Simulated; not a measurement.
# Ir4Te4O2, a composed functional: a self-consistent calculation at fixed positions

Program: an electronic-structure code (development build), plane waves with its own PAW datasets. The cell is a known structure type with other elements put in, at an estimated volume. It was generated, and needn't be a real material.

## Input

Lengths are in Å, energies in eV and positions fractional. Keys for the starting density, mixing and convergence are left out.

```yaml
crystal:
  lattice:
    - [5.46550106, 3.37564462, 0.0]
    - [5.46550106, -3.37564462, 0.0]
    - [0.0, 0.0, -5.96270793]
  atoms:
    - { symbol: Ir, position: [0.3276, 0.0264, 0.7163] }
    - { symbol: Ir, position: [0.6724, 0.9736, 0.2163] }
    - { symbol: Ir, position: [0.9736, 0.6724, 0.7163] }
    - { symbol: Ir, position: [0.0264, 0.3276, 0.2163] }
    - { symbol: Te, position: [0.3431, 0.0967, 0.3726] }
    - { symbol: Te, position: [0.6569, 0.9033, 0.8726] }
    - { symbol: Te, position: [0.9033, 0.6569, 0.3726] }
    - { symbol: Te, position: [0.0967, 0.3431, 0.8726] }
    - { symbol: O, position: [0.2073, 0.7927, 0.7642] }
    - { symbol: O, position: [0.7927, 0.2073, 0.2642] }
kpoints:
  mp_grid: { grid: [3, 3, 3], shift: [0.5, 0.5, 0.0] }
magnetization:
  spin_polarized: false
scf:
  occupations: { method: fermi_dirac }
  lower_state_search: "off"
hamiltonian:
  pseudopotentials: { kind: paw }
  xc: { exchange: { rpw86: 0.12, slater: 0.88 }, correlation: pbesol }
basis:
  ecutwfc: 420
```

## Result

- Free energy: -74877.6873 eV per cell, -7487.7687 eV per atom (its zero depends on the PAW datasets)
- Energy extrapolated to zero smearing: -74877.5985 eV per cell
- Valence electrons: 144
- k-points at the start of the run: 8
- Spin: not polarised

Electrons near each atom are the smooth valence density's integral over a sphere (radii in Å: Ir 1.40, Te 1.40, O 0.95). The spheres may overlap, only waves up to 11 Å⁻¹ are summed, and the values aren't ionic charges.

| Atom | Electrons |
|---|---|
| Ir 1 | 17.53 |
| Ir 2 | 17.53 |
| Ir 3 | 17.53 |
| Ir 4 | 17.53 |
| Te 5 | 15.86 |
| Te 6 | 15.86 |
| Te 7 | 15.86 |
| Te 8 | 15.86 |
| O 9 | 5.57 |
| O 10 | 5.57 |

Long-wave Fourier components of the smooth valence density, as its integral over the cell times exp(-iG·r), in electrons:

| h k l | d, Å | Re | Im |
|---|---|---|---|
| 0 1 0 | 5.744 | 25.1 | 0.00 |
| 1 0 0 | 5.744 | 25.1 | 0.00 |
| 1 1 0 | 5.465 | -73.0 | 0.00 |
| 0 1 1 | 4.137 | -23.2 | -7.15 |
| 0 1 -1 | 4.137 | 23.2 | -7.15 |
| 1 0 1 | 4.137 | 23.2 | 7.15 |
| 1 0 -1 | 4.137 | -23.2 | 7.15 |
| 1 -1 0 | 3.376 | -21.0 | 0.00 |
| 1 2 0 | 3.207 | -37.2 | 0.00 |
| 2 1 0 | 3.207 | -37.2 | 0.00 |
| 0 0 2 | 2.981 | -45.8 | 22.2 |
| 1 -1 1 | 2.938 | 14.4 | 33.0 |
| 1 -1 -1 | 2.938 | -14.4 | 33.0 |
| 0 2 0 | 2.872 | -0.55 | 0.00 |

This state isn't known to be the ground state.
